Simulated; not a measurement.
# Te4Au2Cl2Mg, HSE06: a self-consistent calculation at fixed positions

Program: an electronic-structure code (development build), plane waves with its own PAW datasets. The cell is a crystal's, with a point defect. It was generated, and needn't be a real material.

## Input

Lengths are in Å, energies in eV and positions fractional. Keys for the starting density, mixing and convergence are left out.

```yaml
crystal:
  lattice:
    - [4.185563, 0.013134, 0.006251]
    - [2.073395, -5.950975, -0.001617]
    - [-0.013643, -0.007012, -8.734128]
  atoms:
    - { symbol: Te, position: [0.578381, 0.767198, 0.938185] }
    - { symbol: Te, position: [0.479323, 0.166642, 0.46115] }
    - { symbol: Te, position: [0.398365, 0.228979, 0.003194] }
    - { symbol: Te, position: [0.693211, 0.743119, 0.575938] }
    - { symbol: Au, position: [0.118787, 0.822163, 0.748896] }
    - { symbol: Au, position: [0.975383, 0.148294, 0.240288] }
    - { symbol: Cl, position: [0.823359, 0.339701, 0.733553] }
    - { symbol: Cl, position: [0.200778, 0.670792, 0.255019] }
    - { symbol: Mg, position: [0.451582, 0.13087, 0.736526] }
kpoints:
  mp_grid: { grid: [3, 2, 1], shift: [0, 0, 0] }
magnetization:
  spin_polarized: false
scf:
  occupations: { method: fermi_dirac }
hamiltonian:
  pseudopotentials: { kind: paw }
  xc: hse06
basis:
  ecutwfc: 420
```

## Result

The hybrid ran on the mesh above. Its free energy and density were then corrected to a 5×3×2 mesh, by adding the change that a PBE run showed between the two meshes.

- Free energy: -58325.6964 eV per cell, -6480.6329 eV per atom (its zero depends on the PAW datasets)
- Valence electrons: 126
- k-points at the start of the run: 4
- Spin: not polarised

Electrons near each atom are the smooth valence density's integral over a sphere (radii in Å: Te 1.40, Au 1.40, Cl 1.28, Mg 1.40). The spheres may overlap, only waves up to 11 Å⁻¹ are summed, and the values aren't ionic charges.

| Atom | Electrons |
|---|---|
| Te 1 | 14.14 |
| Te 2 | 14.20 |
| Te 3 | 14.15 |
| Te 4 | 14.21 |
| Au 5 | 18.18 |
| Au 6 | 17.71 |
| Cl 7 | 6.36 |
| Cl 8 | 6.15 |
| Mg 9 | 9.71 |

Long-wave Fourier components of the smooth valence density, as its integral over the cell times exp(-iG·r), in electrons:

| h k l | d, Å | Re | Im |
|---|---|---|---|
| 0 0 1 | 8.734 | 0.28 | 17.6 |
| 0 1 0 | 5.957 | 26.8 | -2.92 |
| 0 1 1 | 4.925 | -26.9 | 0.23 |
| 0 1 -1 | 4.918 | 22.2 | -3.34 |
| 0 0 2 | 4.367 | -9.73 | -0.30 |
| 1 0 0 | 3.957 | -14.0 | -2.35 |
| 1 1 0 | 3.941 | -9.60 | 1.91 |
| 1 0 -1 | 3.609 | -0.97 | 3.58 |
| 1 0 1 | 3.600 | -4.08 | -21.9 |
| 1 1 -1 | 3.595 | 6.52 | 3.94 |
| 1 1 1 | 3.589 | -1.06 | -15.3 |
| 0 1 2 | 3.525 | -5.68 | 0.78 |
| 0 1 -2 | 3.519 | -9.83 | -3.32 |
| 0 2 0 | 2.979 | -46.7 | -18.3 |

This state isn't known to be the ground state.
